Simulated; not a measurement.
# KF3Co, ωPBEh: a self-consistent calculation at fixed positions

Program: an electronic-structure code (development build), plane waves with its own PAW datasets. The cell matches entry 2310428 of the Crystallography Open Database, at 1.014 times its volume per atom.

## Input

Lengths are in Å, energies in eV and positions fractional. Keys for the starting density, mixing and convergence are left out.

```yaml
crystal:
  lattice:
    - [4.089425, 0.0, 0.0]
    - [0.0, 4.089425, 0.0]
    - [0.0, 0.0, 4.089425]
  atoms:
    - { symbol: K, position: [0.0, 0.0, 0.0] }
    - { symbol: F, position: [0.0, 0.5, 0.5] }
    - { symbol: F, position: [0.5, 0.0, 0.5] }
    - { symbol: F, position: [0.5, 0.5, 0.0] }
    - { symbol: Co, position: [0.5, 0.5, 0.5], spin: 3.0 }
kpoints:
  mp_grid: { grid: [5, 5, 5], shift: [0, 0, 0] }
magnetization:
  spin_polarized: true
scf:
  occupations: { method: fermi_dirac, width: 0.0372 }
hamiltonian:
  pseudopotentials: { kind: paw }
  xc: wpbeh
basis:
  ecutwfc: 420
```

## Result

- Free energy: -9094.7060 eV per cell, -1818.9412 eV per atom (its zero depends on the PAW datasets)
- Energy extrapolated to zero smearing: -9094.7060 eV per cell
- Valence electrons: 47
- k-points at the start of the run: 10
- Spin: collinear
- Total spin moment of the cell: about 3.0 μB

Electrons near each atom are the smooth valence density's integral over a sphere (radii in Å: K 1.40, F 0.96, Co 1.39). The spheres may overlap, only waves up to 11 Å⁻¹ are summed, and the values aren't ionic charges. The spin moments are the program's own, from other spheres that don't overlap.

| Atom | Electrons | Spin moment, μB |
|---|---|---|
| K 1 | 7.80 | 0.00 |
| F 2 | 6.76 | 0.06 |
| F 3 | 6.76 | 0.06 |
| F 4 | 6.76 | 0.06 |
| Co 5 | 16.38 | 2.67 |

Long-wave Fourier components of the smooth valence density, as its integral over the cell times exp(-iG·r), in electrons:

| h k l | d, Å | Re | Im |
|---|---|---|---|
| 0 0 1 | 4.089 | -13.9 | 0.00 |
| 0 1 0 | 4.089 | -13.9 | 0.00 |
| 1 0 0 | 4.089 | -13.9 | 0.00 |
| 0 1 1 | 2.892 | 11.7 | 0.00 |
| 0 1 -1 | 2.892 | 11.6 | 0.00 |
| 1 0 1 | 2.892 | 11.6 | 0.00 |
| 1 0 -1 | 2.892 | 11.7 | 0.00 |
| 1 1 0 | 2.892 | 11.6 | 0.00 |
| 1 -1 0 | 2.892 | 11.7 | 0.00 |
| 1 1 1 | 2.361 | 7.13 | 0.00 |
| 1 1 -1 | 2.361 | 7.13 | 0.00 |
| 1 -1 1 | 2.361 | 7.13 | 0.00 |
| 1 -1 -1 | 2.361 | 7.09 | 0.00 |
| 0 0 2 | 2.045 | 25.2 | 0.00 |

This state isn't known to be the ground state. A hybrid can settle in a wrong state on a partly filled d or f shell, so these values are doubtful.
